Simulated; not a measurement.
# Eu4Ge4Pt4, PBE: a self-consistent calculation at fixed positions

Program: an electronic-structure code (development build), plane waves with its own PAW datasets. The cell is strained, with displaced atoms. It was generated, and needn't be a real material.

## Input

Lengths are in Å, energies in eV and positions fractional. Keys for the starting density, mixing and convergence are left out.

```yaml
crystal:
  lattice:
    - [6.74096, 0.00607, -0.044025]
    - [0.00607, 6.66099, -0.117453]
    - [-0.044025, -0.117453, 6.625312]
  atoms:
    - { symbol: Eu, position: [0.147697, 0.114191, 0.150767] }
    - { symbol: Eu, position: [0.371104, 0.819815, 0.626571] }
    - { symbol: Eu, position: [0.674174, 0.32855, 0.921238] }
    - { symbol: Eu, position: [0.914492, 0.621625, 0.37641] }
    - { symbol: Ge, position: [0.866392, 0.845174, 0.790397] }
    - { symbol: Ge, position: [0.63172, 0.133476, 0.31078] }
    - { symbol: Ge, position: [0.323425, 0.640866, 0.150963] }
    - { symbol: Ge, position: [0.218822, 0.330915, 0.643555] }
    - { symbol: Pt, position: [0.445931, 0.40955, 0.393648] }
    - { symbol: Pt, position: [0.086504, 0.585111, 0.939462] }
    - { symbol: Pt, position: [0.940489, 0.08603, 0.588283] }
    - { symbol: Pt, position: [0.645124, 0.947725, 0.071047] }
kpoints:
  mp_grid: { grid: [3, 3, 3], shift: [0.0, 0.5, 0.5] }
magnetization:
  spin_polarized: false
scf:
  occupations: { method: fermi_dirac }
  lower_state_search: "off"
hamiltonian:
  pseudopotentials: { kind: paw }
  xc: pbe
basis:
  ecutwfc: 420
```

## Result

- Free energy: -102317.3472 eV per cell, -8526.4456 eV per atom (its zero depends on the PAW datasets)
- Energy extrapolated to zero smearing: -102315.5484 eV per cell
- Valence electrons: 196
- k-points at the start of the run: 14
- Spin: not polarised

Electrons near each atom are the smooth valence density's integral over a sphere (radii in Å: Eu 1.40, Ge 1.40, Pt 1.40). The spheres may overlap, only waves up to 11 Å⁻¹ are summed, and the values aren't ionic charges.

| Atom | Electrons |
|---|---|
| Eu 1 | 14.65 |
| Eu 2 | 14.65 |
| Eu 3 | 14.73 |
| Eu 4 | 14.70 |
| Ge 5 | 13.43 |
| Ge 6 | 14.10 |
| Ge 7 | 13.44 |
| Ge 8 | 13.08 |
| Pt 9 | 17.22 |
| Pt 10 | 17.21 |
| Pt 11 | 17.13 |
| Pt 12 | 17.46 |

Long-wave Fourier components of the smooth valence density, as its integral over the cell times exp(-iG·r), in electrons:

| h k l | d, Å | Re | Im |
|---|---|---|---|
| 1 0 0 | 6.740 | 5.07 | -1.94 |
| 0 1 0 | 6.658 | 2.78 | -2.92 |
| 0 0 1 | 6.622 | 1.88 | -7.09 |
| 0 1 -1 | 4.780 | 8.24 | 7.48 |
| 1 0 -1 | 4.755 | 1.39 | -13.3 |
| 1 1 0 | 4.740 | 7.00 | 37.2 |
| 1 -1 0 | 4.733 | -2.66 | 17.1 |
| 1 0 1 | 4.693 | 0.27 | 30.5 |
| 0 1 1 | 4.614 | -6.35 | 15.2 |
| 1 1 -1 | 3.919 | -12.7 | 6.80 |
| 1 -1 1 | 3.880 | -29.5 | 7.66 |
| 1 -1 -1 | 3.822 | -17.2 | -4.70 |
| 1 1 1 | 3.793 | -0.78 | 8.64 |
| 2 0 0 | 3.370 | -1.58 | -1.23 |

This state isn't known to be the ground state.
